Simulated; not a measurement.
# SrBi2O6, LDA: a self-consistent calculation at fixed positions

Program: an electronic-structure code (development build), plane waves with its own PAW datasets. The cell is strained, with displaced atoms. It was generated, and needn't be a real material.

## Input

Lengths are in Å, energies in eV and positions fractional. Keys for the starting density, mixing and convergence are left out.

```yaml
crystal:
  lattice:
    - [2.578416, 4.657022, 0.019422]
    - [-3.004588, 4.903072, 0.006354]
    - [0.012595, 0.014344, 5.330284]
  atoms:
    - { symbol: Sr, position: [0.992961, 0.001544, 0.002337] }
    - { symbol: Bi, position: [0.341144, 0.317876, 0.494133] }
    - { symbol: Bi, position: [0.659731, 0.664323, 0.495735] }
    - { symbol: O, position: [0.63116, 0.374254, 0.270722] }
    - { symbol: O, position: [0.989273, 0.631489, 0.273925] }
    - { symbol: O, position: [0.363767, 0.007463, 0.275581] }
    - { symbol: O, position: [0.98634, 0.382192, 0.723787] }
    - { symbol: O, position: [0.385613, 0.617245, 0.722183] }
    - { symbol: O, position: [0.625131, 0.006463, 0.721895] }
kpoints:
  mp_grid: { grid: [4, 4, 4], shift: [0.0, 0.5, 0.5] }
magnetization:
  spin_polarized: false
scf:
  occupations: { method: cold, width: 0.278 }
  lower_state_search: "off"
hamiltonian:
  pseudopotentials: { kind: paw }
  xc: lda
basis:
  ecutwfc: 420
```

## Result

- Free energy: -30944.5484 eV per cell, -3438.2832 eV per atom (its zero depends on the PAW datasets)
- Energy extrapolated to zero smearing: -30944.5484 eV per cell
- Valence electrons: 76
- k-points at the start of the run: 32
- Spin: not polarised

Electrons near each atom are the smooth valence density's integral over a sphere (radii in Å: Sr 1.40, Bi 1.40, O 0.95). The spheres may overlap, only waves up to 11 Å⁻¹ are summed, and the values aren't ionic charges.

| Atom | Electrons |
|---|---|
| Sr 1 | 8.03 |
| Bi 2 | 13.15 |
| Bi 3 | 13.25 |
| O 4 | 5.63 |
| O 5 | 5.61 |
| O 6 | 5.62 |
| O 7 | 5.62 |
| O 8 | 5.62 |
| O 9 | 5.61 |

Long-wave Fourier components of the smooth valence density, as its integral over the cell times exp(-iG·r), in electrons:

| h k l | d, Å | Re | Im |
|---|---|---|---|
| 0 0 1 | 5.330 | -21.1 | -0.89 |
| 0 1 0 | 5.003 | -8.04 | -1.02 |
| 1 1 0 | 4.766 | -8.15 | -0.81 |
| 1 0 0 | 4.632 | -9.17 | 1.33 |
| 0 1 -1 | 3.651 | 14.7 | 0.64 |
| 0 1 1 | 3.645 | 14.7 | 0.09 |
| 1 1 1 | 3.563 | 15.0 | 1.20 |
| 1 1 -1 | 3.543 | 15.3 | 0.23 |
| 1 0 1 | 3.508 | 15.3 | -0.19 |
| 1 0 -1 | 3.484 | 16.1 | 0.54 |
| 1 2 0 | 2.871 | 6.79 | 2.01 |
| 1 -1 0 | 2.783 | 7.00 | -1.82 |
| 0 0 2 | 2.665 | -5.51 | 0.17 |
| 2 1 0 | 2.660 | 5.52 | 0.83 |

This state isn't known to be the ground state.
